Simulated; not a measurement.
# In3Y3Ge2Ni, PBE: a self-consistent calculation at fixed positions

Program: an electronic-structure code (development build), plane waves with its own PAW datasets. The cell is a known structure type with other elements put in, at an estimated volume. It was generated, and needn't be a real material.

## Input

Lengths are in Å, energies in eV and positions fractional. Keys for the starting density, mixing and convergence are left out.

```yaml
crystal:
  lattice:
    - [7.409089, 0.0, 0.0]
    - [0.0, 7.409089, 0.0]
    - [0.0, 0.0, 4.432273]
  atoms:
    - { symbol: In, position: [0.2268, 0.0, 0.5] }
    - { symbol: In, position: [0.7732, 0.7732, 0.5] }
    - { symbol: In, position: [0.0, 0.2268, 0.5] }
    - { symbol: "Y", position: [0.5963, 0.0, 0.0] }
    - { symbol: "Y", position: [0.4037, 0.4037, 0.0] }
    - { symbol: "Y", position: [0.0, 0.5963, 0.0] }
    - { symbol: Ge, position: [0.33333, 0.66667, 0.5] }
    - { symbol: Ge, position: [0.66667, 0.33333, 0.5] }
    - { symbol: Ni, position: [0.0, 0.0, 0.0] }
kpoints:
  mp_grid: { grid: [3, 3, 4], shift: [0.0, 0.0, 0.5] }
magnetization:
  spin_polarized: false
scf:
  occupations: { method: fermi_dirac, width: 0.0394 }
  lower_state_search: "off"
hamiltonian:
  pseudopotentials: { kind: paw }
  xc: pbe
basis:
  ecutwfc: 420
```

## Result

- Free energy: -42769.0463 eV per cell, -4752.1163 eV per atom (its zero depends on the PAW datasets)
- Energy extrapolated to zero smearing: -42769.0238 eV per cell
- Valence electrons: 118
- k-points at the start of the run: 8
- Spin: not polarised

Electrons near each atom are the smooth valence density's integral over a sphere (radii in Å: In 1.40, Y 1.40, Ge 1.40, Ni 1.38). The spheres may overlap, only waves up to 11 Å⁻¹ are summed, and the values aren't ionic charges.

| Atom | Electrons |
|---|---|
| In 1 | 11.68 |
| In 2 | 11.50 |
| In 3 | 11.68 |
| Y 4 | 8.76 |
| Y 5 | 8.82 |
| Y 6 | 8.76 |
| Ge 7 | 12.80 |
| Ge 8 | 12.80 |
| Ni 9 | 17.34 |

Long-wave Fourier components of the smooth valence density, as its integral over the cell times exp(-iG·r), in electrons:

| h k l | d, Å | Re | Im |
|---|---|---|---|
| 0 1 0 | 7.409 | 13.1 | 0.04 |
| 1 0 0 | 7.409 | 13.1 | 0.04 |
| 1 1 0 | 5.239 | 23.1 | -0.85 |
| 1 -1 0 | 5.239 | 12.6 | 0.00 |
| 0 0 1 | 4.432 | -14.9 | 0.00 |
| 0 1 1 | 3.804 | 10.1 | 0.04 |
| 0 1 -1 | 3.804 | 10.1 | 0.04 |
| 1 0 1 | 3.804 | 10.1 | 0.04 |
| 1 0 -1 | 3.804 | 10.1 | 0.04 |
| 0 2 0 | 3.704 | 6.81 | -0.01 |
| 2 0 0 | 3.704 | 6.81 | -0.01 |
| 1 1 1 | 3.384 | -8.15 | 26.3 |
| 1 1 -1 | 3.384 | -8.15 | 26.3 |
| 1 -1 1 | 3.384 | 10.2 | 0.00 |

This state isn't known to be the ground state.
